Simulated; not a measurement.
# La4I4Br4, a composed functional: a self-consistent calculation at fixed positions

Program: an electronic-structure code (development build), plane waves with its own PAW datasets. The cell is a known structure type with other elements put in, at an estimated volume. It was generated, and needn't be a real material.

## Input

Lengths are in Å, energies in eV and positions fractional. Keys for the starting density, mixing and convergence are left out.

```yaml
crystal:
  lattice:
    - [8.275267, 0.0, 0.0]
    - [0.0, 4.68546, 0.0]
    - [0.0, 0.0, 9.685432]
  atoms:
    - { symbol: La, position: [0.72653, 0.75, 0.37198] }
    - { symbol: La, position: [0.77347, 0.25, 0.87198] }
    - { symbol: La, position: [0.22653, 0.75, 0.12802] }
    - { symbol: La, position: [0.27347, 0.25, 0.62802] }
    - { symbol: I, position: [0.02693, 0.25, 0.33271] }
    - { symbol: I, position: [0.47307, 0.75, 0.83271] }
    - { symbol: I, position: [0.52693, 0.25, 0.16729] }
    - { symbol: I, position: [0.97307, 0.75, 0.66729] }
    - { symbol: Br, position: [0.6442, 0.25, 0.5642] }
    - { symbol: Br, position: [0.8558, 0.75, 0.0642] }
    - { symbol: Br, position: [0.1442, 0.25, 0.9358] }
    - { symbol: Br, position: [0.3558, 0.75, 0.4358] }
kpoints:
  mp_grid: { grid: [2, 4, 2], shift: [0.0, 0.0, 0.0] }
magnetization:
  spin_polarized: false
scf:
  occupations: { method: gaussian, width: 0.1103 }
  lower_state_search: "off"
hamiltonian:
  pseudopotentials: { kind: paw }
  xc: { exchange: { rpw86: 0.66, pbe: 0.34 }, correlation: pbe }
basis:
  ecutwfc: 420
```

## Result

- Free energy: -66582.5541 eV per cell, -5548.5462 eV per atom (its zero depends on the PAW datasets)
- Energy extrapolated to zero smearing: -66582.5194 eV per cell
- Valence electrons: 140
- k-points at the start of the run: 12
- Spin: not polarised

Electrons near each atom are the smooth valence density's integral over a sphere (radii in Å: La 1.40, I 1.40, Br 1.40). The spheres may overlap, only waves up to 11 Å⁻¹ are summed, and the values aren't ionic charges.

| Atom | Electrons |
|---|---|
| La 1 | 8.20 |
| La 2 | 8.20 |
| La 3 | 8.20 |
| La 4 | 8.20 |
| I 5 | 15.14 |
| I 6 | 15.14 |
| I 7 | 15.14 |
| I 8 | 15.14 |
| Br 9 | 6.17 |
| Br 10 | 6.17 |
| Br 11 | 6.17 |
| Br 12 | 6.17 |

Long-wave Fourier components of the smooth valence density, as its integral over the cell times exp(-iG·r), in electrons:

| h k l | d, Å | Re | Im |
|---|---|---|---|
| 1 0 1 | 6.292 | -12.7 | 0.00 |
| 1 0 -1 | 6.292 | -12.7 | 0.00 |
| 0 0 2 | 4.843 | -15.0 | 0.00 |
| 0 1 1 | 4.218 | -19.4 | 0.00 |
| 0 1 -1 | 4.218 | 19.4 | 0.00 |
| 1 0 2 | 4.180 | -6.95 | 0.00 |
| 1 0 -2 | 4.180 | 6.95 | 0.00 |
| 2 0 0 | 4.138 | 20.2 | 0.00 |
| 2 0 1 | 3.805 | -12.4 | 0.00 |
| 2 0 -1 | 3.805 | 12.4 | 0.00 |
| 1 1 1 | 3.758 | 7.44 | 0.00 |
| 1 1 -1 | 3.758 | 7.44 | 0.00 |
| 1 -1 1 | 3.758 | -7.44 | 0.00 |
| 1 -1 -1 | 3.758 | -7.44 | 0.00 |

This state isn't known to be the ground state.
